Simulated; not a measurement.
# P2Rb2H4O8, r2SCAN: a self-consistent calculation at fixed positions

Program: an electronic-structure code (development build), plane waves with its own PAW datasets. The cell is strained, with displaced atoms. It was generated, and needn't be a real material.

## Input

Lengths are in Å, energies in eV and positions fractional. Keys for the starting density, mixing and convergence are left out.

```yaml
crystal:
  lattice:
    - [6.181081, 0.088332, 4.552525]
    - [-0.040674, 5.927318, 0.175328]
    - [-1.578786, 0.139137, 4.543]
  atoms:
    - { symbol: P, position: [0.248147, 0.755356, 0.287754] }
    - { symbol: P, position: [0.755772, 0.254786, 0.714216] }
    - { symbol: Rb, position: [0.262179, 0.252967, 0.783914] }
    - { symbol: Rb, position: [0.741026, 0.745034, 0.211969] }
    - { symbol: H, position: [0.415021, 0.751558, 0.796384] }
    - { symbol: H, position: [0.584482, 0.249367, 0.196427] }
    - { symbol: O, position: [0.401603, 0.755047, 0.000665] }
    - { symbol: O, position: [0.596316, 0.248923, 0.998775] }
    - { symbol: O, position: [0.335185, 0.753158, 0.527211] }
    - { symbol: O, position: [0.665161, 0.251215, 0.481324] }
    - { symbol: H, position: [0.006226, 0.496507, 0.500049] }
    - { symbol: H, position: [0.00062, 0.996673, 0.505789] }
    - { symbol: O, position: [0.131337, 0.555611, 0.296127] }
    - { symbol: O, position: [0.87358, 0.053024, 0.71859] }
    - { symbol: O, position: [0.876651, 0.45177, 0.712368] }
    - { symbol: O, position: [0.122576, 0.946769, 0.28735] }
kpoints:
  mp_grid: { grid: [3, 3, 4], shift: [0.0, 0.0, 0.5] }
magnetization:
  spin_polarized: false
scf:
  occupations: { method: fermi_dirac }
  lower_state_search: "off"
hamiltonian:
  pseudopotentials: { kind: paw }
  xc: r2scan
basis:
  ecutwfc: 500
```

## Result

- Free energy: -12695.7636 eV per cell, -793.4852 eV per atom (its zero depends on the PAW datasets)
- Energy extrapolated to zero smearing: -12695.7636 eV per cell
- Valence electrons: 80
- k-points at the start of the run: 18
- Spin: not polarised

Electrons near each atom are the smooth valence density's integral over a sphere (radii in Å: P 1.39, Rb 1.40, H 0.66, O 0.95). The spheres may overlap, only waves up to 11 Å⁻¹ are summed, and the values aren't ionic charges.

| Atom | Electrons |
|---|---|
| P 1 | 10.70 |
| P 2 | 10.52 |
| Rb 3 | 7.46 |
| Rb 4 | 7.46 |
| H 5 | 1.06 |
| H 6 | 1.14 |
| O 7 | 6.13 |
| O 8 | 6.14 |
| O 9 | 5.97 |
| O 10 | 5.97 |
| H 11 | 0.81 |
| H 12 | 0.74 |
| O 13 | 6.05 |
| O 14 | 6.04 |
| O 15 | 6.02 |
| O 16 | 6.06 |

Long-wave Fourier components of the smooth valence density, as the integral over the cell of the density times exp(-iG·r), in electrons:

| h k l | d, Å | Re | Im |
|---|---|---|---|
| 1 0 0 | 7.333 | 0.35 | -0.18 |
| 0 1 0 | 5.920 | -0.07 | 0.24 |
| 1 1 0 | 4.620 | 14.6 | 0.02 |
| 1 -1 0 | 4.592 | -14.7 | -0.45 |
| 0 0 1 | 4.589 | -4.56 | 0.50 |
| 1 0 1 | 4.539 | -15.4 | 0.48 |
| 0 1 1 | 3.727 | 19.0 | -0.19 |
| 1 1 1 | 3.707 | -1.76 | -0.37 |
| 2 0 0 | 3.666 | -14.6 | 0.32 |
| 0 1 -1 | 3.535 | -17.1 | 0.00 |
| 1 -1 1 | 3.505 | 1.52 | -0.37 |
| 1 0 -1 | 3.458 | -1.72 | 0.45 |
| 2 0 1 | 3.395 | -16.5 | 0.68 |
| 2 1 0 | 3.126 | -9.91 | -0.03 |

This state isn't known to be the ground state.
